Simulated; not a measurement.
# Se8Cu4Ce4, r2SCAN: a self-consistent calculation at fixed positions

Program: an electronic-structure code (development build), plane waves with its own PAW datasets. The cell matches entry 1532580 of the Crystallography Open Database, at 1.026 times its volume per atom.

## Input

Lengths are in Å, energies in eV and positions fractional. Keys for the starting density, mixing and convergence are left out.

```yaml
crystal:
  lattice:
    - [6.820639, 0.0, 0.0]
    - [0.0, 7.595286, 0.0]
    - [-0.929687, 0.0, 7.166008]
  atoms:
    - { symbol: Se, position: [0.58427, 0.27451, 0.0001] }
    - { symbol: Se, position: [0.41573, 0.77451, 0.4999] }
    - { symbol: Se, position: [0.41573, 0.72549, 0.9999] }
    - { symbol: Se, position: [0.58427, 0.22549, 0.5001] }
    - { symbol: Se, position: [0.09708, 0.38993, 0.27863] }
    - { symbol: Se, position: [0.90292, 0.88993, 0.22137] }
    - { symbol: Se, position: [0.90292, 0.61007, 0.72137] }
    - { symbol: Se, position: [0.09708, 0.11007, 0.77863] }
    - { symbol: Cu, position: [0.0717, 0.6618, 0.0515] }
    - { symbol: Cu, position: [0.9283, 0.1618, 0.4485] }
    - { symbol: Cu, position: [0.9283, 0.3382, 0.9485] }
    - { symbol: Cu, position: [0.0717, 0.8382, 0.5515] }
    - { symbol: Ce, position: [0.30802, 0.04914, 0.1993] }
    - { symbol: Ce, position: [0.69198, 0.54914, 0.3007] }
    - { symbol: Ce, position: [0.69198, 0.95086, 0.8007] }
    - { symbol: Ce, position: [0.30802, 0.45086, 0.6993] }
kpoints:
  mp_grid: { grid: [3, 3, 3], shift: [0.5, 0.0, 0.5] }
magnetization:
  spin_polarized: false
scf:
  occupations: { method: fermi_dirac }
  lower_state_search: standard
hamiltonian:
  pseudopotentials: { kind: paw }
  xc: r2scan
basis:
  ecutwfc: 500
```

## Result

- Free energy: -96730.5784 eV per cell, -6045.6611 eV per atom (its zero depends on the PAW datasets)
- Energy extrapolated to zero smearing: -96730.0160 eV per cell
- Valence electrons: 252
- k-points at the start of the run: 10
- Spin: not polarised

Electrons near each atom are the smooth valence density's integral over a sphere (radii in Å: Se 1.40, Cu 1.40, Ce 1.40). The spheres may overlap, only waves up to 11 Å⁻¹ are summed, and the values aren't ionic charges.

| Atom | Electrons |
|---|---|
| Se 1 | 15.21 |
| Se 2 | 15.21 |
| Se 3 | 15.21 |
| Se 4 | 15.21 |
| Se 5 | 15.17 |
| Se 6 | 15.17 |
| Se 7 | 15.17 |
| Se 8 | 15.17 |
| Cu 9 | 18.48 |
| Cu 10 | 18.48 |
| Cu 11 | 18.48 |
| Cu 12 | 18.48 |
| Ce 13 | 9.24 |
| Ce 14 | 9.24 |
| Ce 15 | 9.24 |
| Ce 16 | 9.24 |

Long-wave Fourier components of the smooth valence density, as its integral over the cell times exp(-iG·r), in electrons:

| h k l | d, Å | Re | Im |
|---|---|---|---|
| 1 0 0 | 6.764 | 48.1 | 0.00 |
| 0 1 1 | 5.212 | -25.3 | 0.00 |
| 0 1 -1 | 5.212 | -25.3 | 0.00 |
| 1 1 0 | 5.051 | 23.6 | 0.00 |
| 1 -1 0 | 5.051 | -23.6 | 0.00 |
| 1 1 -1 | 4.329 | -23.1 | 0.00 |
| 1 -1 -1 | 4.329 | -23.1 | 0.00 |
| 1 1 1 | 3.954 | -14.8 | 0.00 |
| 1 -1 1 | 3.954 | -14.8 | 0.00 |
| 0 2 0 | 3.798 | -46.3 | 0.00 |
| 0 0 2 | 3.583 | 34.1 | 0.00 |
| 2 0 0 | 3.382 | 61.0 | 0.00 |
| 0 2 1 | 3.356 | 16.0 | 0.00 |
| 0 2 -1 | 3.356 | -16.0 | 0.00 |

This state isn't known to be the ground state.
